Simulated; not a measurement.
# ScRh3Si, PBEsol: a self-consistent calculation at fixed positions

Program: an electronic-structure code (development build), plane waves with its own PAW datasets. The cell is a known structure type with other elements put in, at an estimated volume. It was generated, and needn't be a real material.

## Input

Lengths are in Å, energies in eV and positions fractional. Keys for the starting density, mixing and convergence are left out.

```yaml
crystal:
  lattice:
    - [4.276189, 0.0, 0.0]
    - [0.0, 4.276189, 0.0]
    - [0.0, 0.0, 4.276189]
  atoms:
    - { symbol: Sc, position: [0.0, 0.0, 0.0] }
    - { symbol: Rh, position: [0.0, 0.5, 0.5] }
    - { symbol: Rh, position: [0.5, 0.0, 0.5] }
    - { symbol: Rh, position: [0.5, 0.5, 0.0] }
    - { symbol: Si, position: [0.5, 0.5, 0.5] }
kpoints:
  mp_grid: { grid: [4, 4, 4], shift: [0.0, 0.0, 0.0] }
magnetization:
  spin_polarized: false
scf:
  occupations: { method: fermi_dirac }
  lower_state_search: "off"
hamiltonian:
  pseudopotentials: { kind: paw }
  xc: pbesol
basis:
  ecutwfc: 420
```

## Result

- Free energy: -21751.2010 eV per cell, -4350.2402 eV per atom (its zero depends on the PAW datasets)
- Energy extrapolated to zero smearing: -21751.1844 eV per cell
- Valence electrons: 66
- k-points at the start of the run: 10
- Spin: not polarised

Electrons near each atom are the smooth valence density's integral over a sphere (radii in Å: Sc 1.40, Rh 1.40, Si 1.40). The spheres may overlap, only waves up to 11 Å⁻¹ are summed, and the values aren't ionic charges.

| Atom | Electrons |
|---|---|
| Sc 1 | 9.35 |
| Rh 2 | 16.59 |
| Rh 3 | 16.59 |
| Rh 4 | 16.59 |
| Si 5 | 5.82 |

Long-wave Fourier components of the smooth valence density, as its integral over the cell times exp(-iG·r), in electrons:

| h k l | d, Å | Re | Im |
|---|---|---|---|
| 0 0 1 | 4.276 | -7.56 | 0.00 |
| 0 1 0 | 4.276 | -7.56 | 0.00 |
| 1 0 0 | 4.276 | -7.56 | 0.00 |
| 0 1 1 | 3.024 | -3.42 | 0.00 |
| 0 1 -1 | 3.024 | -3.42 | 0.00 |
| 1 0 1 | 3.024 | -3.42 | 0.00 |
| 1 0 -1 | 3.024 | -3.42 | 0.00 |
| 1 1 0 | 3.024 | -3.42 | 0.00 |
| 1 -1 0 | 3.024 | -3.42 | 0.00 |
| 1 1 1 | 2.469 | 31.1 | 0.00 |
| 1 1 -1 | 2.469 | 31.1 | 0.00 |
| 1 -1 1 | 2.469 | 31.1 | 0.00 |
| 1 -1 -1 | 2.469 | 31.1 | 0.00 |
| 0 0 2 | 2.138 | 26.6 | 0.00 |

This state isn't known to be the ground state.
